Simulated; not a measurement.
# IrMn3N, PBEsol with spin-orbit coupling: a self-consistent calculation at fixed positions

Program: an electronic-structure code (development build), plane waves with its own PAW datasets. The cell is a known structure type with other elements put in, at an estimated volume. It was generated, and needn't be a real material.

## Input

Lengths are in Å, energies in eV and positions fractional. Keys for the starting density, mixing and convergence are left out.

```yaml
crystal:
  lattice:
    - [4.02197405, 0.0, 0.0]
    - [0.0, 4.02197405, 0.0]
    - [0.0, 0.0, 4.02197405]
  atoms:
    - { symbol: Ir, position: [0.0, 0.0, 0.0], spin: 1, spin_axis: [0.0, 0.0, 1.0] }
    - { symbol: Mn, position: [0.0, 0.5, 0.5], spin: -4.5, spin_axis: [0.0, 0.0, 1.0] }
    - { symbol: Mn, position: [0.5, 0.0, 0.5], spin: 4.5, spin_axis: [0.0, 0.0, 1.0] }
    - { symbol: Mn, position: [0.5, 0.5, 0.0], spin: -4.5, spin_axis: [0.0, 0.0, 1.0] }
    - { symbol: "N", position: [0.5, 0.5, 0.5] }
kpoints:
  mp_grid: { grid: [5, 5, 5], shift: [0.5, 0.5, 0.5] }
magnetization:
  noncollinear: true
  spin_orbit: true
scf:
  occupations: { method: fermi_dirac, width: 0.0165 }
hamiltonian:
  pseudopotentials: { kind: paw_fr }
  xc: pbesol
basis:
  ecutwfc: 420
```

## Result

- Free energy: -23815.9716 eV per cell, -4763.1943 eV per atom (its zero depends on the PAW datasets)
- Energy extrapolated to zero smearing: -23815.9690 eV per cell
- Valence electrons: 67
- k-points at the start of the run: 27
- Spin: spinor wavefunctions
- Total spin moment of the cell: about (0.0, 0.0, -3.1) μB

Electrons near each atom are the smooth valence density's integral over a sphere (radii in Å: Ir 1.40, Mn 1.40, N 1.02). The spheres may overlap, only waves up to 11 Å⁻¹ are summed, and the values aren't ionic charges. The spin moments are the program's own, under a smooth weight round each atom that overlaps its neighbours', so an atom can show some of a neighbour's spin and they needn't add up to the total.

| Atom | Electrons | Spin moment (x, y, z), μB |
|---|---|---|
| Ir 1 | 15.78 | 0.00, 0.00, -0.08 |
| Mn 2 | 14.64 | 0.00, 0.00, -2.85 |
| Mn 3 | 14.63 | 0.00, 0.00, 2.91 |
| Mn 4 | 14.64 | 0.00, 0.00, -2.86 |
| N 5 | 5.03 | 0.00, 0.00, -0.19 |

Long-wave Fourier components of the smooth valence density, as its integral over the cell times exp(-iG·r), in electrons:

| h k l | d, Å | Re | Im |
|---|---|---|---|
| 0 0 1 | 4.022 | -3.44 | 0.00 |
| 0 1 0 | 4.022 | -3.47 | 0.00 |
| 1 0 0 | 4.022 | -3.44 | 0.00 |
| 0 1 1 | 2.844 | 2.55 | 0.00 |
| 0 1 -1 | 2.844 | 2.55 | 0.00 |
| 1 0 1 | 2.844 | 2.55 | 0.00 |
| 1 0 -1 | 2.844 | 2.55 | 0.00 |
| 1 1 0 | 2.844 | 2.55 | 0.00 |
| 1 -1 0 | 2.844 | 2.55 | 0.00 |
| 1 1 1 | 2.322 | 30.3 | 0.00 |
| 1 1 -1 | 2.322 | 30.3 | 0.00 |
| 1 -1 1 | 2.322 | 30.3 | 0.00 |
| 1 -1 -1 | 2.322 | 30.3 | 0.00 |
| 0 0 2 | 2.011 | 30.3 | 0.00 |

A later search on this cell and these settings reached a state 29 meV per atom lower, so the state above isn't the ground state.
